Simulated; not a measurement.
# Ta4Te4Se4Ga, PBE: a self-consistent calculation at fixed positions

Program: an electronic-structure code (development build), plane waves with its own PAW datasets. The cell matches entry 4000751 of the Crystallography Open Database, at 1.021 times its volume per atom.

## Input

Lengths are in Å, energies in eV and positions fractional. Keys for the starting density, mixing and convergence are left out.

```yaml
crystal:
  lattice:
    - [0.0, 5.458976, 5.458976]
    - [5.458976, 0.0, 5.458976]
    - [5.458976, 5.458976, 0.0]
  atoms:
    - { symbol: Ta, position: [0.5985, 0.5985, 0.5985] }
    - { symbol: Ta, position: [0.2045, 0.5985, 0.5985] }
    - { symbol: Ta, position: [0.5985, 0.5985, 0.2045] }
    - { symbol: Ta, position: [0.5985, 0.2045, 0.5985] }
    - { symbol: Te, position: [0.86367, 0.86367, 0.86367] }
    - { symbol: Te, position: [0.40899, 0.86367, 0.86367] }
    - { symbol: Te, position: [0.86367, 0.86367, 0.40899] }
    - { symbol: Te, position: [0.86367, 0.40899, 0.86367] }
    - { symbol: Se, position: [0.36673, 0.36673, 0.36673] }
    - { symbol: Se, position: [0.89981, 0.36673, 0.36673] }
    - { symbol: Se, position: [0.36673, 0.36673, 0.89981] }
    - { symbol: Se, position: [0.36673, 0.89981, 0.36673] }
    - { symbol: Ga, position: [0.0, 0.0, 0.0] }
kpoints:
  mp_grid: { grid: [3, 3, 3], shift: [0.0, 0.0, 0.0] }
magnetization:
  spin_polarized: false
scf:
  occupations: { method: fermi_dirac }
  lower_state_search: "off"
hamiltonian:
  pseudopotentials: { kind: paw }
  xc: pbe
basis:
  ecutwfc: 420
```

## Result

- Free energy: -93315.8243 eV per cell, -7178.1403 eV per atom (its zero depends on the PAW datasets)
- Energy extrapolated to zero smearing: -93315.7077 eV per cell
- Valence electrons: 193
- k-points at the start of the run: 4
- Spin: not polarised

Electrons near each atom are the smooth valence density's integral over a sphere (radii in Å: Ta 1.40, Te 1.40, Se 1.40, Ga 1.40). The spheres may overlap, only waves up to 11 Å⁻¹ are summed, and the values aren't ionic charges.

| Atom | Electrons |
|---|---|
| Ta 1 | 11.19 |
| Ta 2 | 11.19 |
| Ta 3 | 11.19 |
| Ta 4 | 11.19 |
| Te 5 | 14.24 |
| Te 6 | 14.24 |
| Te 7 | 14.24 |
| Te 8 | 14.24 |
| Se 9 | 15.16 |
| Se 10 | 15.16 |
| Se 11 | 15.16 |
| Se 12 | 15.16 |
| Ga 13 | 12.19 |

Long-wave Fourier components of the smooth valence density, as its integral over the cell times exp(-iG·r), in electrons:

| h k l | d, Å | Re | Im |
|---|---|---|---|
| 0 0 1 | 6.303 | -13.6 | 8.71 |
| 0 1 0 | 6.303 | -13.6 | 8.71 |
| 1 0 0 | 6.303 | -13.6 | 8.71 |
| 1 1 1 | 6.303 | -13.6 | -8.71 |
| 0 1 1 | 5.459 | 11.5 | 0.00 |
| 1 0 1 | 5.459 | 11.5 | 0.00 |
| 1 1 0 | 5.459 | 11.5 | 0.00 |
| 0 1 -1 | 3.860 | 15.1 | 0.00 |
| 1 0 -1 | 3.860 | 15.1 | 0.00 |
| 1 1 2 | 3.860 | 15.1 | 0.00 |
| 1 -1 0 | 3.860 | 15.1 | 0.00 |
| 1 2 1 | 3.860 | 15.1 | 0.00 |
| 2 1 1 | 3.860 | 15.1 | 0.00 |
| 0 1 2 | 3.292 | 16.9 | 6.92 |

This state isn't known to be the ground state.
